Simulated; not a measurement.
# Fe6KRb2Bi, r2SCAN: a self-consistent calculation at fixed positions

Program: an electronic-structure code (development build), plane waves with its own PAW datasets. The cell is a known structure type with other elements put in, at an estimated volume. It was generated, and needn't be a real material.

## Input

Lengths are in Å, energies in eV and positions fractional. Keys for the starting density, mixing and convergence are left out.

```yaml
crystal:
  lattice:
    - [0.0, 4.789846, 4.789846]
    - [4.789846, 0.0, 4.789846]
    - [4.789846, 4.789846, 0.0]
  atoms:
    - { symbol: Fe, position: [0.765, 0.235, 0.235] }
    - { symbol: Fe, position: [0.235, 0.765, 0.235] }
    - { symbol: Fe, position: [0.235, 0.765, 0.765] }
    - { symbol: Fe, position: [0.765, 0.235, 0.765] }
    - { symbol: Fe, position: [0.235, 0.235, 0.765] }
    - { symbol: Fe, position: [0.765, 0.765, 0.235] }
    - { symbol: K, position: [0.5, 0.5, 0.5] }
    - { symbol: Rb, position: [0.25, 0.25, 0.25] }
    - { symbol: Rb, position: [0.75, 0.75, 0.75] }
    - { symbol: Bi, position: [0.0, 0.0, 0.0] }
kpoints:
  mp_grid: { grid: [3, 3, 3], shift: [0.0, 0.0, 0.0] }
magnetization:
  spin_polarized: false
scf:
  occupations: { method: cold, width: 0.1229 }
  lower_state_search: "off"
hamiltonian:
  pseudopotentials: { kind: paw }
  xc: r2scan
basis:
  ecutwfc: 500
```

## Result

- Free energy: -47392.4137 eV per cell, -4739.2414 eV per atom (its zero depends on the PAW datasets)
- Energy extrapolated to zero smearing: -47392.4360 eV per cell
- Valence electrons: 138
- k-points at the start of the run: 4
- Spin: not polarised

Electrons near each atom are the smooth valence density's integral over a sphere (radii in Å: Fe 1.40, K 1.40, Rb 1.40, Bi 1.40). The spheres may overlap, only waves up to 11 Å⁻¹ are summed, and the values aren't ionic charges.

| Atom | Electrons |
|---|---|
| Fe 1 | 15.54 |
| Fe 2 | 15.54 |
| Fe 3 | 15.54 |
| Fe 4 | 15.54 |
| Fe 5 | 15.54 |
| Fe 6 | 15.54 |
| K 7 | 8.34 |
| Rb 8 | 7.51 |
| Rb 9 | 7.51 |
| Bi 10 | 14.03 |

Long-wave Fourier components of the smooth valence density, as its integral over the cell times exp(-iG·r), in electrons:

| h k l | d, Å | Re | Im |
|---|---|---|---|
| 0 1 0 | 5.531 | 13.1 | 0.00 |
| 1 0 0 | 5.531 | 13.1 | 0.00 |
| 1 1 1 | 5.531 | 13.1 | 0.00 |
| 0 0 1 | 5.531 | 13.1 | 0.00 |
| 0 1 1 | 4.790 | 33.6 | 0.00 |
| 1 0 1 | 4.790 | 33.6 | 0.00 |
| 1 1 0 | 4.790 | 33.6 | 0.00 |
| 1 -1 0 | 3.387 | 0.50 | 0.00 |
| 1 2 1 | 3.387 | 0.50 | 0.00 |
| 2 1 1 | 3.387 | 0.50 | 0.00 |
| 0 1 -1 | 3.387 | 0.50 | 0.00 |
| 1 0 -1 | 3.387 | 0.50 | 0.00 |
| 1 1 2 | 3.387 | 0.50 | 0.00 |
| 0 1 2 | 2.888 | 0.67 | 0.00 |

This state isn't known to be the ground state.
